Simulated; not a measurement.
# P2DyNi2, PBE: a self-consistent calculation at fixed positions

Program: an electronic-structure code (development build), plane waves with its own PAW datasets. The cell is a known structure type with other elements put in, then strained and with its atoms displaced. It was generated, and needn't be a real material.

## Input

Lengths are in Å, energies in eV and positions fractional. Keys for the starting density, mixing and convergence are left out.

```yaml
crystal:
  lattice:
    - [0.00675, 3.911676, -0.004723]
    - [3.943523, 0.00675, 0.000945]
    - [1.974001, 1.96489, -4.648744]
  atoms:
    - { symbol: P, position: [0.359676, 0.38739, 0.229418] }
    - { symbol: P, position: [0.649138, 0.631496, 0.737877] }
    - { symbol: Dy, position: [0.966255, 0.020447, 0.971762] }
    - { symbol: Ni, position: [0.778734, 0.264837, 0.469093] }
    - { symbol: Ni, position: [0.223116, 0.742291, 0.52345] }
kpoints:
  mp_grid: { grid: [5, 5, 4], shift: [0.5, 0.5, 0.0] }
magnetization:
  spin_polarized: false
scf:
  occupations: { method: fermi_dirac }
  lower_state_search: "off"
hamiltonian:
  pseudopotentials: { kind: paw }
  xc: pbe
basis:
  ecutwfc: 420
```

## Result

- Free energy: -23797.2744 eV per cell, -4759.4549 eV per atom (its zero depends on the PAW datasets)
- Energy extrapolated to zero smearing: -23796.8881 eV per cell
- Valence electrons: 66
- k-points at the start of the run: 51
- Spin: not polarised

Electrons near each atom are the smooth valence density's integral over a sphere (radii in Å: P 1.39, Dy 1.40, Ni 1.38). The spheres may overlap, only waves up to 11 Å⁻¹ are summed, and the values aren't ionic charges.

| Atom | Electrons |
|---|---|
| P 1 | 5.02 |
| P 2 | 5.18 |
| Dy 3 | 18.03 |
| Ni 4 | 18.16 |
| Ni 5 | 18.18 |

Long-wave Fourier components of the smooth valence density, as its integral over the cell times exp(-iG·r), in electrons:

| h k l | d, Å | Re | Im |
|---|---|---|---|
| 0 0 1 | 4.647 | -15.3 | 2.14 |
| 0 1 0 | 3.631 | 8.51 | -1.58 |
| 0 1 1 | 3.630 | 7.79 | 0.54 |
| 1 0 1 | 3.608 | 9.11 | 5.16 |
| 1 0 0 | 3.602 | 16.1 | 3.08 |
| 1 1 1 | 2.782 | -11.7 | 3.27 |
| 1 -1 0 | 2.772 | -12.0 | 3.66 |
| 0 1 -1 | 2.437 | 17.3 | -3.70 |
| 0 1 2 | 2.436 | 18.2 | 2.75 |
| 1 0 2 | 2.431 | 6.04 | 5.76 |
| 1 0 -1 | 2.426 | 3.88 | 0.41 |
| 1 1 2 | 2.388 | 33.6 | 4.91 |
| 1 1 0 | 2.385 | 33.4 | 0.24 |
| 1 -1 1 | 2.383 | 33.2 | 6.15 |

This state isn't known to be the ground state.
